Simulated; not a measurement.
# Pb8O8I4Sb, PBEsol: a self-consistent calculation at fixed positions

Program: an electronic-structure code (development build), plane waves with its own PAW datasets. The cell is a crystal's, with a point defect. It was generated, and needn't be a real material.

## Input

Lengths are in Å, energies in eV and positions fractional. Keys for the starting density, mixing and convergence are left out.

```yaml
crystal:
  lattice:
    - [4.002469, 8.255272, 0.158482]
    - [7.964478, 0.02023, 0.032669]
    - [1.969022, 1.948194, -6.724576]
  atoms:
    - { symbol: Pb, position: [0.077977, 0.036111, 0.700263] }
    - { symbol: Pb, position: [0.073729, 0.539959, 0.699159] }
    - { symbol: Pb, position: [0.571697, 0.29224, 0.698703] }
    - { symbol: Pb, position: [0.573803, 0.790015, 0.699966] }
    - { symbol: Pb, position: [0.426681, 0.212038, 0.300986] }
    - { symbol: Pb, position: [0.42653, 0.707851, 0.29908] }
    - { symbol: Pb, position: [0.924959, 0.46302, 0.301554] }
    - { symbol: Pb, position: [0.924843, 0.960427, 0.300498] }
    - { symbol: O, position: [0.37728, 0.437179, 0.496901] }
    - { symbol: O, position: [0.37565, 0.93884, 0.498584] }
    - { symbol: O, position: [0.874333, 0.19012, 0.501897] }
    - { symbol: O, position: [0.87464, 0.685383, 0.502493] }
    - { symbol: O, position: [0.123366, 0.31243, 0.501258] }
    - { symbol: O, position: [0.123604, 0.815217, 0.496988] }
    - { symbol: O, position: [0.626652, 0.061856, 0.494334] }
    - { symbol: O, position: [0.627676, 0.557021, 0.500118] }
    - { symbol: I, position: [0.252615, 0.12563, 0.997999] }
    - { symbol: I, position: [0.251363, 0.622416, 0.001119] }
    - { symbol: I, position: [0.751452, 0.372215, 0.996599] }
    - { symbol: I, position: [0.755611, 0.871812, 0.996416] }
    - { symbol: Sb, position: [0.76331, 0.927627, 0.621322] }
kpoints:
  mp_grid: { grid: [3, 3, 3], shift: [0.0, 0.0, 0.5] }
magnetization:
  spin_polarized: false
scf:
  occupations: { method: fermi_dirac }
  lower_state_search: "off"
hamiltonian:
  pseudopotentials: { kind: paw }
  xc: pbesol
total_charge: -2
basis:
  ecutwfc: 420
```

## Result

- Free energy: -134631.2499 eV per cell, -6411.0119 eV per atom (its zero depends on the PAW datasets)
- Energy extrapolated to zero smearing: -134631.1927 eV per cell
- Valence electrons: 245
- k-points at the start of the run: 14
- Spin: not polarised

Electrons near each atom are the smooth valence density's integral over a sphere (radii in Å: Pb 1.40, O 0.95, I 1.40, Sb 1.40). The spheres may overlap, only waves up to 11 Å⁻¹ are summed, and the values aren't ionic charges.

| Atom | Electrons |
|---|---|
| Pb 1 | 11.94 |
| Pb 2 | 11.95 |
| Pb 3 | 12.02 |
| Pb 4 | 12.28 |
| Pb 5 | 11.94 |
| Pb 6 | 11.93 |
| Pb 7 | 11.94 |
| Pb 8 | 12.27 |
| O 9 | 5.55 |
| O 10 | 5.54 |
| O 11 | 5.57 |
| O 12 | 5.70 |
| O 13 | 5.54 |
| O 14 | 5.56 |
| O 15 | 6.04 |
| O 16 | 5.54 |
| I 17 | 15.17 |
| I 18 | 15.16 |
| I 19 | 15.17 |
| I 20 | 15.28 |
| Sb 21 | 15.18 |

Long-wave Fourier components of the smooth valence density, as its integral over the cell times exp(-iG·r), in electrons:

| h k l | d, Å | Re | Im |
|---|---|---|---|
| 1 0 0 | 7.961 | 1.23 | 13.5 |
| 0 1 0 | 7.088 | 11.1 | 5.74 |
| 0 0 1 | 6.765 | -24.8 | 9.56 |
| 1 1 0 | 6.726 | -4.48 | 12.8 |
| 1 0 1 | 5.982 | -9.44 | -8.30 |
| 1 1 1 | 5.925 | -4.08 | -11.6 |
| 0 1 1 | 5.273 | -11.4 | 4.20 |
| 1 0 -1 | 4.598 | 7.51 | -9.55 |
| 0 1 -1 | 4.586 | -3.87 | -10.9 |
| 1 -1 0 | 4.506 | 6.60 | 8.63 |
| 2 1 1 | 4.362 | 9.76 | -4.23 |
| 2 1 0 | 4.231 | -11.3 | -2.81 |
| 1 1 -1 | 4.102 | 9.03 | -3.72 |
| 2 0 0 | 3.981 | -15.0 | 3.58 |

This state isn't known to be the ground state.
